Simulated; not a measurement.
# O3WZr, BLYP with spin-orbit coupling: a self-consistent calculation at fixed positions

Program: an electronic-structure code (development build), plane waves with its own PAW datasets. The cell is a known structure type with other elements put in, at an estimated volume. It was generated, and needn't be a real material.

## Input

Lengths are in Å, energies in eV and positions fractional. Keys for the starting density, mixing and convergence are left out.

```yaml
crystal:
  lattice:
    - [3.808107, 0.0, 0.0]
    - [0.0, 3.808107, 0.0]
    - [0.0, 0.0, 3.808107]
  atoms:
    - { symbol: O, position: [0.0, 0.5, 0.5] }
    - { symbol: O, position: [0.5, 0.0, 0.5] }
    - { symbol: O, position: [0.5, 0.5, 0.0] }
    - { symbol: W, position: [0.0, 0.0, 0.0], spin: 1, spin_axis: [1.0, 0.0, 0.0] }
    - { symbol: Zr, position: [0.5, 0.5, 0.5] }
kpoints:
  mp_grid: { grid: [5, 5, 5], shift: [0.5, 0.5, 0.5] }
magnetization:
  noncollinear: true
  spin_orbit: true
scf:
  occupations: { method: fermi_dirac }
hamiltonian:
  pseudopotentials: { kind: paw_fr }
  xc: blyp
basis:
  ecutwfc: 420
```

## Result

- Free energy: -16335.1960 eV per cell, -3267.0392 eV per atom (its zero depends on the PAW datasets)
- Energy extrapolated to zero smearing: -16335.1485 eV per cell
- Valence electrons: 44
- k-points at the start of the run: 18
- Spin: spinor wavefunctions
- Total spin moment of the cell: about (3.2, 0.0, 0.0) μB

Electrons near each atom are the smooth valence density's integral over a sphere (radii in Å: O 0.95, W 1.40, Zr 1.40). The spheres may overlap, only waves up to 11 Å⁻¹ are summed, and the values aren't ionic charges. The spin moments are the program's own, under a smooth weight round each atom that overlaps its neighbours', so an atom can show some of a neighbour's spin and they needn't add up to the total.

| Atom | Electrons | Spin moment (x, y, z), μB |
|---|---|---|
| O 1 | 5.90 | 0.16, 0.00, 0.00 |
| O 2 | 5.91 | 0.16, 0.00, 0.00 |
| O 3 | 5.91 | 0.16, 0.00, 0.00 |
| W 4 | 11.96 | 1.96, 0.00, 0.00 |
| Zr 5 | 11.99 | 0.05, 0.00, 0.00 |

Long-wave Fourier components of the smooth valence density, as its integral over the cell times exp(-iG·r), in electrons:

| h k l | d, Å | Re | Im |
|---|---|---|---|
| 0 0 1 | 3.808 | -3.46 | 0.00 |
| 0 1 0 | 3.808 | -3.46 | 0.00 |
| 1 0 0 | 3.808 | -3.48 | 0.00 |
| 0 1 1 | 2.693 | 7.55 | 0.00 |
| 0 1 -1 | 2.693 | 7.55 | 0.00 |
| 1 0 1 | 2.693 | 7.54 | 0.00 |
| 1 0 -1 | 2.693 | 7.54 | 0.00 |
| 1 1 0 | 2.693 | 7.54 | 0.00 |
| 1 -1 0 | 2.693 | 7.54 | 0.00 |
| 1 1 1 | 2.199 | 11.4 | 0.00 |
| 1 1 -1 | 2.199 | 11.4 | 0.00 |
| 1 -1 1 | 2.199 | 11.4 | 0.00 |
| 1 -1 -1 | 2.199 | 11.4 | 0.00 |
| 0 0 2 | 1.904 | 15.3 | 0.00 |

This state isn't known to be the ground state.
